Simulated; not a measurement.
# Sm4As4Te4, PBE: a self-consistent calculation at fixed positions

Program: an electronic-structure code (development build), plane waves with its own PAW datasets. The cell is strained, with displaced atoms. It was generated, and needn't be a real material.

## Input

Lengths are in Å, energies in eV and positions fractional. Keys for the starting density, mixing and convergence are left out.

```yaml
crystal:
  lattice:
    - [7.57006, 0.004951, -0.011055]
    - [0.002653, 4.050277, 0.0073]
    - [-0.014498, 0.017868, 9.92086]
  atoms:
    - { symbol: Sm, position: [0.235678, 0.233836, 0.345136] }
    - { symbol: Sm, position: [0.261944, 0.777942, 0.835809] }
    - { symbol: Sm, position: [0.731489, 0.194054, 0.147393] }
    - { symbol: Sm, position: [0.780252, 0.765871, 0.669808] }
    - { symbol: As, position: [0.083481, 0.25713, 0.042505] }
    - { symbol: As, position: [0.403831, 0.757979, 0.549093] }
    - { symbol: As, position: [0.577629, 0.225073, 0.464502] }
    - { symbol: As, position: [0.916696, 0.758245, 0.961639] }
    - { symbol: Te, position: [0.085207, 0.273284, 0.645283] }
    - { symbol: Te, position: [0.401003, 0.7448, 0.149331] }
    - { symbol: Te, position: [0.590747, 0.26149, 0.859126] }
    - { symbol: Te, position: [0.926426, 0.725363, 0.337837] }
kpoints:
  mp_grid: { grid: [3, 5, 2], shift: [0.0, 0.5, 0.0] }
magnetization:
  spin_polarized: false
scf:
  occupations: { method: fermi_dirac }
  lower_state_search: "off"
hamiltonian:
  pseudopotentials: { kind: paw }
  xc: pbe
basis:
  ecutwfc: 420
```

## Result

- Free energy: -80317.8114 eV per cell, -6693.1509 eV per atom (its zero depends on the PAW datasets)
- Energy extrapolated to zero smearing: -80316.2526 eV per cell
- Valence electrons: 188
- k-points at the start of the run: 16
- Spin: not polarised

Electrons near each atom are the smooth valence density's integral over a sphere (radii in Å: Sm 1.40, As 1.40, Te 1.40). The spheres may overlap, only waves up to 11 Å⁻¹ are summed, and the values aren't ionic charges.

| Atom | Electrons |
|---|---|
| Sm 1 | 13.76 |
| Sm 2 | 13.73 |
| Sm 3 | 13.74 |
| Sm 4 | 13.71 |
| As 5 | 14.09 |
| As 6 | 14.07 |
| As 7 | 14.04 |
| As 8 | 14.15 |
| Te 9 | 14.25 |
| Te 10 | 14.20 |
| Te 11 | 14.22 |
| Te 12 | 14.20 |

Long-wave Fourier components of the smooth valence density, as its integral over the cell times exp(-iG·r), in electrons:

| h k l | d, Å | Re | Im |
|---|---|---|---|
| 0 0 1 | 9.921 | 2.47 | 1.01 |
| 1 0 0 | 7.570 | 3.07 | -3.21 |
| 1 0 -1 | 6.027 | 15.0 | 5.00 |
| 1 0 1 | 6.010 | 11.9 | 3.99 |
| 0 0 2 | 4.960 | 8.19 | -2.95 |
| 1 0 -2 | 4.155 | -7.28 | 0.70 |
| 1 0 2 | 4.143 | 1.88 | -0.61 |
| 0 1 0 | 4.050 | 5.76 | 0.63 |
| 2 0 0 | 3.785 | 1.72 | 1.95 |
| 0 1 1 | 3.755 | -9.32 | -0.42 |
| 0 1 -1 | 3.745 | 11.3 | 2.33 |
| 1 1 0 | 3.573 | -2.36 | 5.14 |
| 1 -1 0 | 3.569 | -5.80 | -0.03 |
| 2 0 -1 | 3.540 | -14.5 | 0.58 |

This state isn't known to be the ground state.
